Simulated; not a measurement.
# BO, PBE: a self-consistent calculation at fixed positions

Program: an electronic-structure code (development build), plane waves with its own PAW datasets. The cell is a known structure type with other elements put in, then strained and with its atoms displaced. It was generated, and needn't be a real material.

## Input

Lengths are in Å, energies in eV and positions fractional. Keys for the starting density, mixing and convergence are left out.

```yaml
crystal:
  lattice:
    - [-0.013454, 1.764042, 1.820402]
    - [1.856105, 0.042571, 1.764377]
    - [1.932833, 1.784746, -0.034158]
  atoms:
    - { symbol: B, position: [0.985118, 0.962007, 0.06416] }
    - { symbol: O, position: [0.266253, 0.283509, 0.227324] }
kpoints:
  mp_grid: { grid: [8, 9, 8], shift: [0.0, 0.5, 0.0] }
magnetization:
  spin_polarized: false
scf:
  occupations: { method: cold, width: 0.0604 }
  lower_state_search: "off"
hamiltonian:
  pseudopotentials: { kind: paw }
  xc: pbe
basis:
  ecutwfc: 420
```

## Result

- Free energy: -719.9036 eV per cell, -359.9518 eV per atom (its zero depends on the PAW datasets)
- Energy extrapolated to zero smearing: -719.9036 eV per cell
- Valence electrons: 9
- k-points at the start of the run: 290
- Spin: not polarised

Electrons near each atom are the smooth valence density's integral over a sphere (radii in Å: B 1.15, O 0.95). The spheres may overlap, only waves up to 11 Å⁻¹ are summed, and the values aren't ionic charges.

| Atom | Electrons |
|---|---|
| B 1 | 4.34 |
| O 2 | 6.06 |

Long-wave Fourier components of the smooth valence density, as its integral over the cell times exp(-iG·r), in electrons:

| h k l | d, Å | Re | Im |
|---|---|---|---|
| 0 0 1 | 2.147 | 0.99 | -3.38 |
| 1 0 0 | 2.116 | 0.30 | -3.12 |
| 1 1 1 | 2.099 | 1.14 | 3.10 |
| 0 1 0 | 2.034 | -0.13 | -2.88 |
| 0 1 1 | 1.899 | -2.47 | 0.14 |
| 1 1 0 | 1.808 | -2.24 | 0.96 |
| 1 0 1 | 1.752 | -2.30 | -0.18 |
| 1 0 -1 | 1.342 | 1.45 | -0.33 |
| 1 1 2 | 1.311 | 1.36 | -0.04 |
| 1 2 1 | 1.278 | 1.12 | -0.43 |
| 2 1 1 | 1.267 | 1.17 | -0.31 |
| 1 -1 0 | 1.266 | 1.14 | 0.12 |
| 0 1 -1 | 1.250 | 1.04 | -0.39 |
| 0 1 2 | 1.157 | -0.10 | 0.96 |

This state isn't known to be the ground state.
